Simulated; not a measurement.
# B4Os4, r2SCAN: a self-consistent calculation at fixed positions

Program: an electronic-structure code (development build), plane waves with its own PAW datasets. The cell is a known structure type with other elements put in, at an estimated volume. It was generated, and needn't be a real material.

## Input

Lengths are in Å, energies in eV and positions fractional. Keys for the starting density, mixing and convergence are left out.

```yaml
crystal:
  lattice:
    - [4.13884, 0.0, 0.0]
    - [0.0, 4.13884, 0.0]
    - [0.0, 0.0, 4.13884]
  atoms:
    - { symbol: B, position: [0.84, 0.84, 0.84] }
    - { symbol: B, position: [0.66, 0.16, 0.34] }
    - { symbol: B, position: [0.34, 0.66, 0.16] }
    - { symbol: B, position: [0.16, 0.34, 0.66] }
    - { symbol: Os, position: [0.14, 0.14, 0.14] }
    - { symbol: Os, position: [0.36, 0.86, 0.64] }
    - { symbol: Os, position: [0.64, 0.36, 0.86] }
    - { symbol: Os, position: [0.86, 0.64, 0.36] }
kpoints:
  mp_grid: { grid: [4, 4, 4], shift: [0.0, 0.0, 0.0] }
magnetization:
  spin_polarized: false
scf:
  occupations: { method: fermi_dirac }
  lower_state_search: "off"
hamiltonian:
  pseudopotentials: { kind: paw }
  xc: r2scan
basis:
  ecutwfc: 500
```

## Result

- Free energy: -46212.7090 eV per cell, -5776.5886 eV per atom (its zero depends on the PAW datasets)
- Energy extrapolated to zero smearing: -46212.6616 eV per cell
- Valence electrons: 76
- k-points at the start of the run: 11
- Spin: not polarised

Electrons near each atom are the smooth valence density's integral over a sphere (radii in Å: B 1.15, Os 1.40). The spheres may overlap, only waves up to 11 Å⁻¹ are summed, and the values aren't ionic charges.

| Atom | Electrons |
|---|---|
| B 1 | 3.48 |
| B 2 | 3.48 |
| B 3 | 3.48 |
| B 4 | 3.48 |
| Os 5 | 16.10 |
| Os 6 | 16.10 |
| Os 7 | 16.10 |
| Os 8 | 16.10 |

Long-wave Fourier components of the smooth valence density, as the integral over the cell of the density times exp(-iG·r), in electrons:

| h k l | d, Å | Re | Im |
|---|---|---|---|
| 0 1 1 | 2.927 | 0.00 | -15.1 |
| 0 1 -1 | 2.927 | 0.00 | -15.1 |
| 1 0 1 | 2.927 | 0.00 | -15.1 |
| 1 0 -1 | 2.927 | 0.00 | 15.1 |
| 1 1 0 | 2.927 | 0.00 | -15.1 |
| 1 -1 0 | 2.927 | 0.00 | -15.1 |
| 1 1 1 | 2.390 | 7.72 | 10.4 |
| 1 1 -1 | 2.390 | 7.72 | -10.4 |
| 1 -1 1 | 2.390 | 7.72 | -10.4 |
| 1 -1 -1 | 2.390 | 7.72 | 10.4 |
| 0 0 2 | 2.069 | -5.02 | 0.00 |
| 0 2 0 | 2.069 | -5.02 | 0.00 |
| 2 0 0 | 2.069 | -5.02 | 0.00 |
| 0 1 2 | 1.851 | 0.00 | -10.3 |

This state isn't known to be the ground state.
